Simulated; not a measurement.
# N8, a composed functional: a self-consistent calculation at fixed positions

Program: an electronic-structure code (development build), plane waves with its own PAW datasets. The cell matches entry 9008571 of the Crystallography Open Database, at 1.000 times its volume per atom.

## Input

Lengths are in Å, energies in eV and positions fractional. Keys for the starting density, mixing and convergence are left out.

```yaml
crystal:
  lattice:
    - [5.644, 0.0, 0.0]
    - [0.0, 5.644, 0.0]
    - [0.0, 0.0, 5.644]
  atoms:
    - { symbol: "N", position: [0.054, 0.054, 0.054] }
    - { symbol: "N", position: [0.446, 0.946, 0.554] }
    - { symbol: "N", position: [0.554, 0.446, 0.946] }
    - { symbol: "N", position: [0.946, 0.554, 0.446] }
    - { symbol: "N", position: [0.946, 0.946, 0.946] }
    - { symbol: "N", position: [0.554, 0.054, 0.446] }
    - { symbol: "N", position: [0.446, 0.554, 0.054] }
    - { symbol: "N", position: [0.054, 0.446, 0.554] }
kpoints:
  mp_grid: { grid: [3, 3, 3], shift: [0.5, 0.5, 0.5] }
magnetization:
  spin_polarized: false
scf:
  occupations: { method: gaussian, width: 0.1891 }
  lower_state_search: "off"
hamiltonian:
  pseudopotentials: { kind: paw }
  xc:
    exchange: { pbe: { weight: 1.0, kappa: 0.483, mu: 0.2608 } }
    correlation: lda
basis:
  ecutwfc: 420
```

## Result

- Free energy: -3126.4885 eV per cell, -390.8111 eV per atom (its zero depends on the PAW datasets)
- Energy extrapolated to zero smearing: -3126.4885 eV per cell
- Valence electrons: 40
- k-points at the start of the run: 4
- Spin: not polarised

Electrons near each atom are the smooth valence density's integral over a sphere (radii in Å: N 1.02). The spheres may overlap, only waves up to 11 Å⁻¹ are summed, and the values aren't ionic charges.

| Atom | Electrons |
|---|---|
| N 1 | 5.70 |
| N 2 | 5.70 |
| N 3 | 5.70 |
| N 4 | 5.70 |
| N 5 | 5.70 |
| N 6 | 5.70 |
| N 7 | 5.70 |
| N 8 | 5.70 |

Long-wave Fourier components of the smooth valence density, as its integral over the cell times exp(-iG·r), in electrons:

| h k l | d, Å | Re | Im |
|---|---|---|---|
| 1 1 1 | 3.259 | 23.0 | 0.00 |
| 1 1 -1 | 3.259 | 23.0 | 0.00 |
| 1 -1 1 | 3.259 | 23.0 | 0.00 |
| 1 -1 -1 | 3.259 | 23.0 | 0.00 |
| 0 0 2 | 2.822 | 18.9 | 0.00 |
| 0 2 0 | 2.822 | 18.9 | 0.00 |
| 2 0 0 | 2.822 | 18.9 | 0.00 |
| 0 2 1 | 2.524 | -5.00 | 0.00 |
| 0 2 -1 | 2.524 | 5.00 | 0.00 |
| 1 0 2 | 2.524 | -5.00 | 0.00 |
| 1 0 -2 | 2.524 | 5.00 | 0.00 |
| 2 1 0 | 2.524 | -5.00 | 0.00 |
| 2 -1 0 | 2.524 | 5.00 | 0.00 |
| 1 1 2 | 2.304 | -4.14 | 0.00 |

This state isn't known to be the ground state.
